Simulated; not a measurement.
# H16Cl4N8Zn2, r2SCAN: a self-consistent calculation at fixed positions

Program: an electronic-structure code (development build), plane waves with its own PAW datasets. The cell is a slab in vacuum. It was generated, and needn't be a real material.

## Input

Lengths are in Å, energies in eV and positions fractional. Keys for the starting density, mixing and convergence are left out.

```yaml
crystal:
  lattice:
    - [5.943898, 0.0, 0.0]
    - [0.761616, 5.912148, 0.0]
    - [0.0, 0.0, 14.927895]
  atoms:
    - { symbol: H, position: [0.40481, 0.072577, 0.172042] }
    - { symbol: H, position: [0.531024, 0.177623, 0.43014] }
    - { symbol: H, position: [0.076679, 0.76673, 0.182924] }
    - { symbol: H, position: [0.234453, 0.885845, 0.446124] }
    - { symbol: H, position: [0.773139, 0.074908, 0.1876] }
    - { symbol: H, position: [0.892843, 0.211118, 0.447956] }
    - { symbol: H, position: [0.064507, 0.413787, 0.167296] }
    - { symbol: H, position: [0.208033, 0.519337, 0.430563] }
    - { symbol: Cl, position: [0.310829, 0.319423, 0.042873] }
    - { symbol: Cl, position: [0.424829, 0.426616, 0.312065] }
    - { symbol: Cl, position: [0.734412, 0.745014, 0.041749] }
    - { symbol: Cl, position: [0.867564, 0.845254, 0.303553] }
    - { symbol: "N", position: [0.338621, 0.944273, 0.203886] }
    - { symbol: "N", position: [0.462366, 0.06368, 0.46801] }
    - { symbol: "N", position: [0.212886, 0.825319, 0.141509] }
    - { symbol: "N", position: [0.339201, 0.938918, 0.406784] }
    - { symbol: "N", position: [0.820102, 0.210091, 0.138518] }
    - { symbol: "N", position: [0.948075, 0.314612, 0.413647] }
    - { symbol: "N", position: [0.951301, 0.340276, 0.20897] }
    - { symbol: "N", position: [0.090684, 0.444053, 0.469214] }
    - { symbol: H, position: [0.500714, 0.841084, 0.215179] }
    - { symbol: H, position: [0.626513, 0.954768, 0.48822] }
    - { symbol: H, position: [0.328036, 0.665177, 0.128827] }
    - { symbol: H, position: [0.453028, 0.799599, 0.395963] }
    - { symbol: H, position: [0.677927, 0.326608, 0.134372] }
    - { symbol: H, position: [0.81064, 0.448477, 0.391097] }
    - { symbol: H, position: [0.834521, 0.479942, 0.216708] }
    - { symbol: H, position: [0.962725, 0.608231, 0.48776] }
    - { symbol: Zn, position: [0.032041, 0.019883, 0.040849] }
    - { symbol: Zn, position: [0.143641, 0.14375, 0.308788] }
kpoints:
  mp_grid: { grid: [3, 3, 1], shift: [0.5, 0.5, 0.0] }
magnetization:
  spin_polarized: false
scf:
  occupations: { method: fermi_dirac }
  lower_state_search: "off"
hamiltonian:
  pseudopotentials: { kind: paw }
  xc: r2scan
basis:
  ecutwfc: 500
```

## Result

- Free energy: -14325.9579 eV per cell, -477.5319 eV per atom (its zero depends on the PAW datasets)
- Energy extrapolated to zero smearing: -14325.9579 eV per cell
- Valence electrons: 108
- k-points at the start of the run: 5
- Spin: not polarised

Electrons near each atom are the smooth valence density's integral over a sphere (radii in Å: H 0.66, Cl 1.28, N 1.02, Zn 1.40). The spheres may overlap, only waves up to 11 Å⁻¹ are summed, and the values aren't ionic charges.

| Atom | Electrons |
|---|---|
| H 1 | 0.96 |
| H 2 | 1.00 |
| H 3 | 0.82 |
| H 4 | 1.14 |
| H 5 | 0.76 |
| H 6 | 1.23 |
| H 7 | 0.91 |
| H 8 | 0.92 |
| Cl 9 | 6.18 |
| Cl 10 | 6.25 |
| Cl 11 | 6.16 |
| Cl 12 | 6.24 |
| N 13 | 5.47 |
| N 14 | 5.40 |
| N 15 | 5.36 |
| N 16 | 5.63 |
| N 17 | 5.22 |
| N 18 | 5.52 |
| N 19 | 5.33 |
| N 20 | 5.24 |
| H 21 | 0.84 |
| H 22 | 0.79 |
| H 23 | 0.79 |
| H 24 | 0.97 |
| H 25 | 0.95 |
| H 26 | 0.79 |
| H 27 | 0.96 |
| H 28 | 0.73 |
| Zn 29 | 10.97 |
| Zn 30 | 11.36 |

Long-wave Fourier components of the smooth valence density, as its integral over the cell times exp(-iG·r), in electrons:

| h k l | d, Å | Re | Im |
|---|---|---|---|
| 0 0 1 | 14.928 | 2.88 | -64.1 |
| 0 0 2 | 7.464 | 6.59 | 1.24 |
| 0 1 0 | 5.912 | 19.3 | -14.9 |
| 1 0 0 | 5.895 | 18.5 | -16.5 |
| 0 1 1 | 5.497 | -3.44 | -5.46 |
| 0 1 -1 | 5.497 | 16.0 | 17.5 |
| 1 0 1 | 5.483 | -4.15 | -6.12 |
| 1 0 -1 | 5.483 | 17.3 | 16.6 |
| 0 0 3 | 4.976 | 7.09 | -20.6 |
| 0 1 2 | 4.634 | 7.26 | -1.84 |
| 0 1 -2 | 4.634 | -3.78 | 3.81 |
| 1 0 2 | 4.626 | 6.00 | -2.11 |
| 1 0 -2 | 4.626 | -4.72 | 3.99 |
| 1 1 0 | 4.470 | -3.84 | -17.3 |

This state isn't known to be the ground state.
